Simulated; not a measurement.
# Cu3S2Fe2O2Sb3Ti2, r2SCAN: a self-consistent calculation at fixed positions

Program: an electronic-structure code (development build), plane waves with its own PAW datasets. The cell is a stack of two films. It was generated, and needn't be a real material.

## Input

Lengths are in Å, energies in eV and positions fractional. Keys for the starting density, mixing and convergence are left out.

```yaml
crystal:
  lattice:
    - [3.947269, 0.002277, -0.028179]
    - [0.002277, 3.916844, -0.070546]
    - [-0.126725, -0.31726, 17.635447]
  atoms:
    - { symbol: Cu, position: [0.691, 0.086652, 0.123366] }
    - { symbol: Cu, position: [0.180044, 0.508746, 0.141648] }
    - { symbol: S, position: [0.153567, 0.021688, 0.066526] }
    - { symbol: S, position: [0.706526, 0.518855, 0.211987] }
    - { symbol: Fe, position: [0.161924, 0.585432, 0.390998] }
    - { symbol: Fe, position: [0.684378, 0.015693, 0.386241] }
    - { symbol: O, position: [0.15596, 0.017183, 0.337328] }
    - { symbol: O, position: [0.655299, 0.55078, 0.420432] }
    - { symbol: Sb, position: [0.973632, 0.641405, 0.617938] }
    - { symbol: Sb, position: [0.446536, 0.070242, 0.729998] }
    - { symbol: Ti, position: [0.929995, 0.582748, 0.782315] }
    - { symbol: Ti, position: [0.445958, 0.121623, 0.561407] }
    - { symbol: Sb, position: [0.467058, 0.607751, 0.928497] }
    - { symbol: Cu, position: [0.947028, 0.079449, 0.918595] }
kpoints:
  mp_grid: { grid: [5, 5, 1], shift: [0.0, 0.0, 0.5] }
magnetization:
  spin_polarized: false
scf:
  occupations: { method: cold, width: 0.0218 }
  lower_state_search: "off"
hamiltonian:
  pseudopotentials: { kind: paw }
  xc: r2scan
basis:
  ecutwfc: 500
```

## Result

- Free energy: -56314.1789 eV per cell, -4022.4414 eV per atom (its zero depends on the PAW datasets)
- Energy extrapolated to zero smearing: -56314.1786 eV per cell
- Valence electrons: 182
- k-points at the start of the run: 13
- Spin: not polarised

Electrons near each atom are the smooth valence density's integral over a sphere (radii in Å: Cu 1.40, S 1.32, Fe 1.40, O 0.95, Sb 1.40, Ti 1.40). The spheres may overlap, only waves up to 11 Å⁻¹ are summed, and the values aren't ionic charges.

| Atom | Electrons |
|---|---|
| Cu 1 | 18.86 |
| Cu 2 | 18.71 |
| S 3 | 5.50 |
| S 4 | 5.27 |
| Fe 5 | 15.60 |
| Fe 6 | 15.58 |
| O 7 | 5.51 |
| O 8 | 5.62 |
| Sb 9 | 13.17 |
| Sb 10 | 13.16 |
| Ti 11 | 10.56 |
| Ti 12 | 10.48 |
| Sb 13 | 12.98 |
| Cu 14 | 18.33 |

Long-wave Fourier components of the smooth valence density, as its integral over the cell times exp(-iG·r), in electrons:

| h k l | d, Å | Re | Im |
|---|---|---|---|
| 0 0 1 | 17.625 | 7.99 | -8.08 |
| 0 0 2 | 8.813 | 4.64 | 3.13 |
| 0 0 3 | 5.875 | -3.65 | -23.2 |
| 0 0 4 | 4.406 | -64.9 | 28.3 |
| 1 0 0 | 3.947 | 8.68 | 3.97 |
| 0 1 0 | 3.915 | 7.13 | 0.02 |
| 1 0 -1 | 3.863 | 9.01 | 1.33 |
| 0 1 -1 | 3.851 | 7.40 | -15.8 |
| 1 0 1 | 3.840 | 6.60 | 4.30 |
| 0 1 1 | 3.793 | 0.61 | -6.07 |
| 0 1 -2 | 3.627 | 17.8 | -7.52 |
| 1 0 -2 | 3.622 | 3.64 | -3.60 |
| 1 0 2 | 3.583 | -7.79 | 7.04 |
| 0 1 2 | 3.531 | -3.61 | 4.38 |

This state isn't known to be the ground state.
